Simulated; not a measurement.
# YZn, BLYP: a self-consistent calculation at fixed positions

Program: an electronic-structure code (development build), plane waves with its own PAW datasets. The cell is a known structure type with other elements put in, at an estimated volume. It was generated, and needn't be a real material.

## Input

Lengths are in Å, energies in eV and positions fractional. Keys for the starting density, mixing and convergence are left out.

```yaml
crystal:
  lattice:
    - [3.488309, 0.0, 0.0]
    - [0.0, 3.488309, 0.0]
    - [0.0, 0.0, 3.488309]
  atoms:
    - { symbol: "Y", position: [0.0, 0.0, 0.0] }
    - { symbol: Zn, position: [0.5, 0.5, 0.5] }
kpoints:
  mp_grid: { grid: [5, 5, 5], shift: [0.5, 0.5, 0.5] }
magnetization:
  spin_polarized: false
scf:
  occupations: { method: cold, width: 0.0148 }
  lower_state_search: "off"
hamiltonian:
  pseudopotentials: { kind: paw }
  xc: blyp
basis:
  ecutwfc: 420
```

## Result

- Free energy: -7190.2987 eV per cell, -3595.1494 eV per atom (its zero depends on the PAW datasets)
- Energy extrapolated to zero smearing: -7190.2986 eV per cell
- Valence electrons: 23
- k-points at the start of the run: 10
- Spin: not polarised

Electrons near each atom are the smooth valence density's integral over a sphere (radii in Å: Y 1.40, Zn 1.40). The spheres may overlap, only waves up to 11 Å⁻¹ are summed, and the values aren't ionic charges.

| Atom | Electrons |
|---|---|
| Y 1 | 8.90 |
| Zn 2 | 11.38 |

Long-wave Fourier components of the smooth valence density, as its integral over the cell times exp(-iG·r), in electrons:

| h k l | d, Å | Re | Im |
|---|---|---|---|
| 0 0 1 | 3.488 | -3.04 | 0.00 |
| 0 1 0 | 3.488 | -3.04 | 0.00 |
| 1 0 0 | 3.488 | -3.04 | 0.00 |
| 0 1 1 | 2.467 | 11.5 | 0.00 |
| 0 1 -1 | 2.467 | 11.5 | 0.00 |
| 1 0 1 | 2.467 | 11.5 | 0.00 |
| 1 0 -1 | 2.467 | 11.5 | 0.00 |
| 1 1 0 | 2.467 | 11.5 | 0.00 |
| 1 -1 0 | 2.467 | 11.5 | 0.00 |
| 1 1 1 | 2.014 | -3.37 | 0.00 |
| 1 1 -1 | 2.014 | -3.37 | 0.00 |
| 1 -1 1 | 2.014 | -3.37 | 0.00 |
| 1 -1 -1 | 2.014 | -3.37 | 0.00 |
| 0 0 2 | 1.744 | 7.69 | 0.00 |

This state isn't known to be the ground state.
